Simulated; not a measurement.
# Cd2K3F7, r2SCAN: a self-consistent calculation at fixed positions

Program: an electronic-structure code (development build), plane waves with its own PAW datasets. The cell is a known structure type with other elements put in, at an estimated volume, with no exact symmetry. It was generated, and needn't be a real material.

## Input

Lengths are in Å, energies in eV and positions fractional. Keys for the starting density, mixing and convergence are left out.

```yaml
crystal:
  lattice:
    - [0.16067582, 4.22072532, -0.02173633]
    - [4.2107453, 0.16067582, -0.01870303]
    - [2.23455064, 2.24746273, -10.99482185]
  atoms:
    - { symbol: Cd, position: [0.098063, 0.087831, 0.811413] }
    - { symbol: Cd, position: [0.900134, 0.912994, 0.185697] }
    - { symbol: K, position: [0.496302, 0.513645, 0.99807] }
    - { symbol: F, position: [0.990769, 0.986284, 0.996274] }
    - { symbol: F, position: [0.18748, 0.190161, 0.626301] }
    - { symbol: F, position: [0.809769, 0.797332, 0.377515] }
    - { symbol: K, position: [0.310615, 0.313651, 0.375333] }
    - { symbol: K, position: [0.683326, 0.685505, 0.619948] }
    - { symbol: F, position: [0.609598, 0.097057, 0.81279] }
    - { symbol: F, position: [0.088711, 0.585178, 0.812713] }
    - { symbol: F, position: [0.417579, 0.912449, 0.186568] }
    - { symbol: F, position: [0.900719, 0.41038, 0.18631] }
kpoints:
  mp_grid: { grid: [4, 5, 2], shift: [0.0, 0.5, 0.5] }
magnetization:
  spin_polarized: false
scf:
  occupations: { method: fermi_dirac }
  lower_state_search: "off"
hamiltonian:
  pseudopotentials: { kind: paw }
  xc: r2scan
basis:
  ecutwfc: 500
```

## Result

- Free energy: -26843.3027 eV per cell, -2236.9419 eV per atom (its zero depends on the PAW datasets)
- Energy extrapolated to zero smearing: -26843.3027 eV per cell
- Valence electrons: 116
- k-points at the start of the run: 20
- Spin: not polarised

Electrons near each atom are the smooth valence density's integral over a sphere (radii in Å: Cd 1.40, K 1.40, F 0.96). The spheres may overlap, only waves up to 11 Å⁻¹ are summed, and the values aren't ionic charges.

| Atom | Electrons |
|---|---|
| Cd 1 | 19.18 |
| Cd 2 | 19.08 |
| K 3 | 7.81 |
| F 4 | 6.80 |
| F 5 | 6.75 |
| F 6 | 6.73 |
| K 7 | 7.81 |
| K 8 | 7.81 |
| F 9 | 6.78 |
| F 10 | 6.77 |
| F 11 | 6.78 |
| F 12 | 6.77 |

Long-wave Fourier components of the smooth valence density, as its integral over the cell times exp(-iG·r), in electrons:

| h k l | d, Å | Re | Im |
|---|---|---|---|
| 0 0 1 | 10.974 | 18.9 | 0.39 |
| 0 0 2 | 5.487 | -28.7 | -0.02 |
| 1 0 1 | 4.144 | 27.2 | 1.77 |
| 0 1 1 | 4.133 | 26.7 | 0.93 |
| 1 0 0 | 4.128 | 25.6 | 1.53 |
| 0 1 0 | 4.120 | 25.9 | 0.71 |
| 1 0 2 | 3.665 | -5.36 | 0.69 |
| 0 0 3 | 3.658 | -22.0 | -0.25 |
| 0 1 2 | 3.656 | -7.24 | 1.35 |
| 1 0 -1 | 3.634 | -6.80 | -0.31 |
| 0 1 -1 | 3.630 | -4.90 | 0.40 |
| 1 1 1 | 3.094 | 37.5 | 2.50 |
| 1 0 3 | 3.054 | -25.3 | -2.68 |
| 0 1 3 | 3.048 | -25.9 | 0.57 |

This state isn't known to be the ground state.
